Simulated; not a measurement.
# Re2O4, r2SCAN +U with spin-orbit coupling: a self-consistent calculation at fixed positions

Program: an electronic-structure code (development build), plane waves with its own PAW datasets. The cell is a known structure type with other elements put in, at an estimated volume. It was generated, and needn't be a real material.

## Input

Lengths are in Å, energies in eV and positions fractional. Keys for the starting density, mixing and convergence are left out.

```yaml
crystal:
  lattice:
    - [4.56765201, 0.0, 0.0]
    - [0.0, 4.56765201, 0.0]
    - [0.0, 0.0, 3.00255371]
  atoms:
    - { symbol: Re, position: [0.0, 0.0, 0.0] }
    - { symbol: Re, position: [0.5, 0.5, 0.5] }
    - { symbol: O, position: [0.304, 0.304, 0.0] }
    - { symbol: O, position: [0.696, 0.696, 0.0] }
    - { symbol: O, position: [0.804, 0.196, 0.5] }
    - { symbol: O, position: [0.196, 0.804, 0.5] }
kpoints:
  mp_grid: { grid: [4, 4, 6], shift: [0.0, 0.0, 0.0] }
magnetization:
  noncollinear: true
  spin_orbit: true
scf:
  occupations: { method: fermi_dirac }
hamiltonian:
  pseudopotentials: { kind: paw_fr }
  xc: r2scan
  hubbard:
    projectors: all-electron-ortho-atomic
    sites: [{ species: Re, l: d, u_eff: 2.56 }]
basis:
  ecutwfc: 500
```

## Result

- Free energy: -23978.9497 eV per cell, -3996.4916 eV per atom (its zero depends on the PAW datasets)
- Energy extrapolated to zero smearing: -23978.8816 eV per cell
- Valence electrons: 54
- k-points at the start of the run: 24
- Spin: spinor wavefunctions, with every site's spin moment under 0.01 μB

Electrons near each atom are the smooth valence density's integral over a sphere (radii in Å: Re 1.40, O 0.95). The spheres may overlap, only waves up to 11 Å⁻¹ are summed, and the values aren't ionic charges.

| Atom | Electrons |
|---|---|
| Re 1 | 14.48 |
| Re 2 | 14.48 |
| O 3 | 5.91 |
| O 4 | 5.91 |
| O 5 | 5.91 |
| O 6 | 5.91 |

Eigenvalues of the Hubbard occupation matrices (spin and orbital together):

- Re 1 5d: 0.30 0.30 0.34 0.34 0.36 0.36 0.69 0.69 0.87 0.87
- Re 2 5d: 0.30 0.30 0.34 0.34 0.36 0.36 0.69 0.69 0.87 0.87

Long-wave Fourier components of the smooth valence density, as its integral over the cell times exp(-iG·r), in electrons:

| h k l | d, Å | Re | Im |
|---|---|---|---|
| 1 1 0 | 3.230 | 19.4 | 0.00 |
| 1 -1 0 | 3.230 | 19.4 | 0.00 |
| 0 1 1 | 2.509 | 8.06 | 0.00 |
| 0 1 -1 | 2.509 | 8.06 | 0.00 |
| 1 0 1 | 2.509 | 8.06 | 0.00 |
| 1 0 -1 | 2.509 | 8.06 | 0.00 |
| 0 2 0 | 2.284 | 0.52 | 0.00 |
| 2 0 0 | 2.284 | 0.52 | 0.00 |
| 1 1 1 | 2.199 | -12.1 | 0.00 |
| 1 1 -1 | 2.199 | -12.1 | 0.00 |
| 1 -1 1 | 2.199 | 12.1 | 0.00 |
| 1 -1 -1 | 2.199 | 12.1 | 0.00 |
| 1 2 0 | 2.043 | 7.53 | 0.00 |
| 1 -2 0 | 2.043 | -7.53 | 0.00 |

A later search on this cell and these settings reached a state 313 meV per atom lower, so the state above isn't the ground state.
